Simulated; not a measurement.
# H3Er, PBE: a self-consistent calculation at fixed positions

Program: an electronic-structure code (development build), plane waves with its own PAW datasets. The system is an isolated atom, molecule or cluster in a periodic box.

## Input

Lengths are in Å, energies in eV and positions fractional. Keys for the starting density, mixing and convergence are left out.

```yaml
crystal:
  lattice:
    - [15.308489, 0.0, 0.0]
    - [0.0, 15.655724, 0.0]
    - [0.0, 0.0, 12.820258]
  atoms:
    - { symbol: H, position: [0.399695047, 0.628976254, 0.462020177] }
    - { symbol: H, position: [0.379439494, 0.371023746, 0.54691665] }
    - { symbol: H, position: [0.620560506, 0.478613433, 0.474890921] }
    - { symbol: Er, position: [0.471945892, 0.478217781, 0.45308335] }
kpoints:
  mp_grid: { grid: [1, 1, 1], shift: [0.0, 0.0, 0.0] }
magnetization:
  spin_polarized: false
scf:
  occupations: { method: fermi_dirac }
  lower_state_search: "off"
hamiltonian:
  pseudopotentials: { kind: paw }
  xc: pbe
basis:
  ecutwfc: 420
```

## Result

- Free energy: -12129.4921 eV per cell, -3032.3730 eV per atom (its zero depends on the PAW datasets)
- Energy extrapolated to zero smearing: -12129.1243 eV per cell
- Valence electrons: 25
- k-points at the start of the run: 1
- Spin: not polarised

Electrons near each atom are the smooth valence density's integral over a sphere (radii in Å: H 0.66, Er 1.40). The spheres may overlap, only waves up to 11 Å⁻¹ are summed, and the values aren't ionic charges.

| Atom | Electrons |
|---|---|
| H 1 | 0.52 |
| H 2 | 0.53 |
| H 3 | 0.57 |
| Er 4 | 19.75 |

Long-wave Fourier components of the smooth valence density, as its integral over the cell times exp(-iG·r), in electrons:

| h k l | d, Å | Re | Im |
|---|---|---|---|
| 0 1 0 | 15.656 | -23.5 | -2.99 |
| 1 0 0 | 15.309 | -23.2 | -4.35 |
| 0 0 1 | 12.820 | -23.4 | -6.05 |
| 1 1 0 | 10.945 | 21.6 | 6.53 |
| 1 -1 0 | 10.945 | 22.5 | 0.99 |
| 0 1 1 | 9.919 | 21.7 | 8.72 |
| 0 1 -1 | 9.919 | 22.4 | -3.12 |
| 1 0 1 | 9.829 | 21.0 | 9.90 |
| 1 0 -1 | 9.829 | 22.6 | -1.79 |
| 1 1 1 | 8.324 | -19.0 | -12.0 |
| 1 1 -1 | 8.324 | -21.5 | -0.22 |
| 1 -1 1 | 8.324 | -20.7 | -6.44 |
| 1 -1 -1 | 8.324 | -21.5 | 4.63 |
| 0 2 0 | 7.828 | 20.0 | 5.63 |

This state isn't known to be the ground state.
